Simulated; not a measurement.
# Ge2Mg4, a composed functional: a self-consistent calculation at fixed positions

Program: an electronic-structure code (development build), plane waves with its own PAW datasets. The cell is strained, with displaced atoms. It was generated, and needn't be a real material.

## Input

Lengths are in Å, energies in eV and positions fractional. Keys for the starting density, mixing and convergence are left out.

```yaml
crystal:
  lattice:
    - [-3.22548, 6.474905, 3.162705]
    - [3.160607, -0.019498, 3.136828]
    - [3.193028, 3.247186, -0.051919]
  atoms:
    - { symbol: Ge, position: [0.987001, 0.998039, 0.031018] }
    - { symbol: Ge, position: [0.461606, 0.482545, 0.005464] }
    - { symbol: Mg, position: [0.102378, 0.340022, 0.274383] }
    - { symbol: Mg, position: [0.616248, 0.849655, 0.291939] }
    - { symbol: Mg, position: [0.348776, 0.052007, 0.789119] }
    - { symbol: Mg, position: [0.845469, 0.628131, 0.841169] }
kpoints:
  mp_grid: { grid: [2, 3, 3], shift: [0, 0, 0] }
magnetization:
  spin_polarized: false
scf:
  occupations: { method: gaussian, width: 0.1228 }
hamiltonian:
  pseudopotentials: { kind: paw }
  xc:
    exchange: hjs_pbesol
    correlation: pbesol
    exx: { coeff: 0.166, omega: 0.249 }
basis:
  ecutwfc: 420
```

## Result

The hybrid ran on the mesh above. Its free energy and density were then corrected to a 3×5×5 mesh, by adding the change that a PBEsol run showed between the two meshes.

- Free energy: -16183.3776 eV per cell, -2697.2296 eV per atom (its zero depends on the PAW datasets)
- Valence electrons: 68
- k-points at the start of the run: 10
- Spin: not polarised

Electrons near each atom are the smooth valence density's integral over a sphere (radii in Å: Ge 1.40, Mg 1.40). The spheres may overlap, only waves up to 11 Å⁻¹ are summed, and the values aren't ionic charges.

| Atom | Electrons |
|---|---|
| Ge 1 | 13.11 |
| Ge 2 | 13.07 |
| Mg 3 | 8.99 |
| Mg 4 | 8.90 |
| Mg 5 | 8.98 |
| Mg 6 | 8.92 |

Long-wave Fourier components of the smooth valence density, as its integral over the cell times exp(-iG·r), in electrons:

| h k l | d, Å | Re | Im |
|---|---|---|---|
| 1 0 0 | 7.417 | 0.68 | -1.35 |
| 1 0 1 | 3.922 | 3.17 | -3.53 |
| 0 1 1 | 3.828 | -4.50 | 1.31 |
| 0 1 0 | 3.824 | 2.42 | 1.81 |
| 0 0 1 | 3.738 | 24.6 | -3.59 |
| 2 0 0 | 3.708 | 18.2 | 6.27 |
| 1 -1 0 | 3.687 | 22.4 | 2.64 |
| 1 1 1 | 3.658 | 19.6 | 3.29 |
| 2 0 1 | 3.247 | -9.52 | 5.16 |
| 1 -1 -1 | 3.192 | -7.10 | -2.13 |
| 1 1 0 | 3.169 | -7.38 | -5.13 |
| 1 0 -1 | 2.956 | 0.67 | 2.36 |
| 2 -1 0 | 2.948 | 2.23 | 1.38 |
| 2 1 1 | 2.916 | -3.63 | -8.09 |

This state isn't known to be the ground state.
